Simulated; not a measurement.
# AlCuSe4, RPBE: a self-consistent calculation at fixed positions

Program: an electronic-structure code (development build), plane waves with its own PAW datasets. The cell is a crystal's, with a point defect. It was generated, and needn't be a real material.

## Input

Lengths are in Å, energies in eV and positions fractional. Keys for the starting density, mixing and convergence are left out.

```yaml
crystal:
  lattice:
    - [0.144134, 5.401892, 0.008388]
    - [5.52834, 0.144134, -0.000304]
    - [2.836523, 2.765122, -5.113233]
  atoms:
    - { symbol: Al, position: [0.720718, 0.226405, 0.511598] }
    - { symbol: Cu, position: [0.003249, 0.005791, 0.991634] }
    - { symbol: Se, position: [0.415554, 0.425511, 0.712081] }
    - { symbol: Se, position: [0.590409, 0.17813, 0.258297] }
    - { symbol: Se, position: [0.866603, 0.860615, 0.724112] }
    - { symbol: Se, position: [0.122278, 0.589716, 0.300623] }
kpoints:
  mp_grid: { grid: [4, 4, 4], shift: [0.5, 0.0, 0.0] }
magnetization:
  spin_polarized: false
scf:
  occupations: { method: fermi_dirac }
  lower_state_search: "off"
hamiltonian:
  pseudopotentials: { kind: paw }
  xc: rpbe
basis:
  ecutwfc: 420
```

## Result

- Free energy: -29070.5556 eV per cell, -4845.0926 eV per atom (its zero depends on the PAW datasets)
- Energy extrapolated to zero smearing: -29070.4579 eV per cell
- Valence electrons: 86
- k-points at the start of the run: 32
- Spin: not polarised

Electrons near each atom are the smooth valence density's integral over a sphere (radii in Å: Al 1.40, Cu 1.40, Se 1.40). The spheres may overlap, only waves up to 11 Å⁻¹ are summed, and the values aren't ionic charges.

| Atom | Electrons |
|---|---|
| Al 1 | 2.93 |
| Cu 2 | 18.20 |
| Se 3 | 14.94 |
| Se 4 | 14.98 |
| Se 5 | 14.95 |
| Se 6 | 14.77 |

Long-wave Fourier components of the smooth valence density, as its integral over the cell times exp(-iG·r), in electrons:

| h k l | d, Å | Re | Im |
|---|---|---|---|
| 0 0 1 | 5.117 | 4.88 | 1.19 |
| 0 1 1 | 4.861 | 11.8 | 1.71 |
| 0 1 0 | 4.860 | 8.16 | -2.82 |
| 1 0 0 | 4.779 | 12.2 | 2.26 |
| 1 0 1 | 4.767 | 10.9 | 1.34 |
| 1 1 1 | 3.966 | 15.9 | -3.13 |
| 1 -1 0 | 3.762 | 16.8 | -3.44 |
| 1 1 0 | 3.138 | 18.5 | 41.7 |
| 1 1 2 | 3.131 | 12.6 | -41.4 |
| 1 -1 -1 | 3.034 | 18.5 | -41.8 |
| 1 -1 1 | 3.028 | 10.6 | 41.3 |
| 0 1 2 | 2.903 | 16.8 | -0.64 |
| 0 1 -1 | 2.902 | 25.3 | -3.65 |
| 1 0 -1 | 2.888 | 17.3 | 0.71 |

This state isn't known to be the ground state.
